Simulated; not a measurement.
# Mn4V4As4, r2SCAN: a self-consistent calculation at fixed positions

Program: an electronic-structure code (development build), plane waves with its own PAW datasets. The cell is strained, with displaced atoms. It was generated, and needn't be a real material.

## Input

Lengths are in Å, energies in eV and positions fractional. Keys for the starting density, mixing and convergence are left out.

```yaml
crystal:
  lattice:
    - [7.523357, 0.196626, 0.001521]
    - [0.098313, 3.8694, 0.073691]
    - [0.001325, 0.128355, 6.537392]
  atoms:
    - { symbol: Mn, position: [0.999354, 0.514818, 0.359947], spin: 4.5 }
    - { symbol: Mn, position: [0.490955, 0.462524, 0.344713], spin: 4.5 }
    - { symbol: Mn, position: [0.248532, 0.969589, 0.649118], spin: -4.5 }
    - { symbol: Mn, position: [0.778338, 0.978085, 0.636836], spin: -4.5 }
    - { symbol: V, position: [0.993117, 0.995758, 0.995132], spin: -2.0 }
    - { symbol: V, position: [0.495708, 0.994386, 0.986991], spin: -2.0 }
    - { symbol: V, position: [0.23883, 0.437889, 0.983909], spin: 2.0 }
    - { symbol: V, position: [0.742644, 0.507534, 0.959017], spin: 2.0 }
    - { symbol: As, position: [0.983801, 0.484719, 0.736276] }
    - { symbol: As, position: [0.50849, 0.525653, 0.707612] }
    - { symbol: As, position: [0.253991, 0.984188, 0.257005] }
    - { symbol: As, position: [0.73822, 0.979229, 0.287756] }
kpoints:
  mp_grid: { grid: [3, 5, 3], shift: [0.0, 0.0, 0.5] }
magnetization:
  spin_polarized: true
scf:
  occupations: { method: fermi_dirac }
hamiltonian:
  pseudopotentials: { kind: paw }
  xc: r2scan
basis:
  ecutwfc: 500
```

## Result

- Free energy: -46746.7308 eV per cell, -3895.5609 eV per atom (its zero depends on the PAW datasets)
- Energy extrapolated to zero smearing: -46746.6136 eV per cell
- Valence electrons: 172
- k-points at the start of the run: 23
- Spin: collinear
- Total spin moment of the cell: about 0.6 μB

Electrons near each atom are the smooth valence density's integral over a sphere (radii in Å: Mn 1.40, V 1.40, As 1.40). The spheres may overlap, only waves up to 11 Å⁻¹ are summed, and the values aren't ionic charges. The spin moments are the program's own, from other spheres that don't overlap.

| Atom | Electrons | Spin moment, μB |
|---|---|---|
| Mn 1 | 14.10 | 3.87 |
| Mn 2 | 14.21 | 3.77 |
| Mn 3 | 14.13 | -3.86 |
| Mn 4 | 14.42 | -3.49 |
| V 5 | 12.31 | -1.14 |
| V 6 | 12.28 | -1.22 |
| V 7 | 12.34 | 1.31 |
| V 8 | 12.42 | 1.19 |
| As 9 | 14.67 | -0.02 |
| As 10 | 14.46 | -0.01 |
| As 11 | 14.45 | 0.01 |
| As 12 | 14.40 | 0.01 |

Long-wave Fourier components of the smooth valence density, as its integral over the cell times exp(-iG·r), in electrons:

| h k l | d, Å | Re | Im |
|---|---|---|---|
| 1 0 0 | 7.516 | 1.47 | 1.40 |
| 0 0 1 | 6.534 | 4.32 | 4.89 |
| 1 0 -1 | 4.934 | 4.04 | -6.66 |
| 1 0 1 | 4.928 | -3.53 | 0.40 |
| 0 1 0 | 3.863 | 0.88 | 2.97 |
| 2 0 0 | 3.758 | 0.53 | 4.40 |
| 1 1 0 | 3.510 | -3.36 | -1.16 |
| 0 1 1 | 3.383 | -1.01 | -14.7 |
| 1 -1 0 | 3.366 | 4.28 | -2.44 |
| 0 1 -1 | 3.271 | 3.33 | 5.08 |
| 0 0 2 | 3.267 | -16.6 | 6.44 |
| 2 0 -1 | 3.259 | 3.16 | -8.81 |
| 2 0 1 | 3.256 | -3.67 | 1.90 |
| 1 1 1 | 3.138 | 3.12 | -3.06 |

This state isn't known to be the ground state.
